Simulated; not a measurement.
# Cd6Er2, PBE +U: a self-consistent calculation at fixed positions

Program: an electronic-structure code (development build), plane waves with its own PAW datasets. The cell is a known structure type with other elements put in, at an estimated volume. It was generated, and needn't be a real material.

## Input

Lengths are in Å, energies in eV and positions fractional. Keys for the starting density, mixing and convergence are left out.

```yaml
crystal:
  lattice:
    - [3.54566501, 5.46849948, 0.0]
    - [3.54566501, -5.46849948, 0.0]
    - [0.0, 0.0, -4.86950084]
  atoms:
    - { symbol: Cd, position: [0.8249, 0.1751, 0.75] }
    - { symbol: Cd, position: [0.1751, 0.8249, 0.25] }
    - { symbol: Er, position: [0.3679, 0.6321, 0.75], spin: 3.0 }
    - { symbol: Er, position: [0.6321, 0.3679, 0.25], spin: -3.0 }
    - { symbol: Cd, position: [0.3079, 0.1179, 0.75] }
    - { symbol: Cd, position: [0.6921, 0.8821, 0.25] }
    - { symbol: Cd, position: [0.1179, 0.3079, 0.25] }
    - { symbol: Cd, position: [0.8821, 0.6921, 0.75] }
kpoints:
  mp_grid: { grid: [3, 3, 4], shift: [0.0, 0.0, 0.5] }
magnetization:
  spin_polarized: true
scf:
  occupations: { method: fermi_dirac, width: 0.103 }
hamiltonian:
  pseudopotentials: { kind: paw }
  xc: pbe
  hubbard:
    projectors: all-electron-ortho-atomic
    sites: [{ species: Er, l: f, u_eff: 7.24 }]
basis:
  ecutwfc: 420
```

## Result

- Free energy: -73701.7735 eV per cell, -9212.7217 eV per atom (its zero depends on the PAW datasets)
- Energy extrapolated to zero smearing: -73701.7011 eV per cell
- Valence electrons: 164
- k-points at the start of the run: 18 (the crystal's symmetry wasn't imposed)
- Spin: collinear
- Total spin moment of the cell: about 0.0 μB

Electrons near each atom are the smooth valence density's integral over a sphere (radii in Å: Cd 1.40, Er 1.40). The spheres may overlap, only waves up to 11 Å⁻¹ are summed, and the values aren't ionic charges. The spin moments are the program's own, from other spheres that don't overlap.

| Atom | Electrons | Spin moment, μB |
|---|---|---|
| Cd 1 | 18.77 | 0.00 |
| Cd 2 | 18.77 | 0.00 |
| Er 3 | 19.73 | 3.08 |
| Er 4 | 19.73 | -3.08 |
| Cd 5 | 18.80 | 0.00 |
| Cd 6 | 18.80 | 0.00 |
| Cd 7 | 18.80 | 0.00 |
| Cd 8 | 18.80 | 0.00 |

Long-wave Fourier components of the smooth valence density, as its integral over the cell times exp(-iG·r), in electrons:

| h k l | d, Å | Re | Im |
|---|---|---|---|
| 0 1 0 | 5.950 | 3.82 | 0.00 |
| 1 0 0 | 5.950 | 3.82 | 0.00 |
| 1 -1 0 | 5.468 | 1.81 | 0.00 |
| 0 1 1 | 3.768 | -4.63 | 0.00 |
| 0 1 -1 | 3.768 | 4.63 | 0.00 |
| 1 0 1 | 3.768 | 4.63 | 0.00 |
| 1 0 -1 | 3.768 | -4.63 | 0.00 |
| 1 -1 1 | 3.637 | -0.07 | 0.00 |
| 1 -1 -1 | 3.637 | 0.07 | 0.00 |
| 1 1 0 | 3.546 | 8.08 | 0.00 |
| 1 -2 0 | 3.242 | -7.08 | 0.00 |
| 2 -1 0 | 3.242 | -7.08 | 0.00 |
| 0 2 0 | 2.975 | -35.9 | 0.00 |
| 2 0 0 | 2.975 | -35.9 | 0.00 |

A later search on this cell and these settings reached a lower state, so the state above isn't the ground state. An open f shell has many self-consistent states, and a run often ends in a higher one.
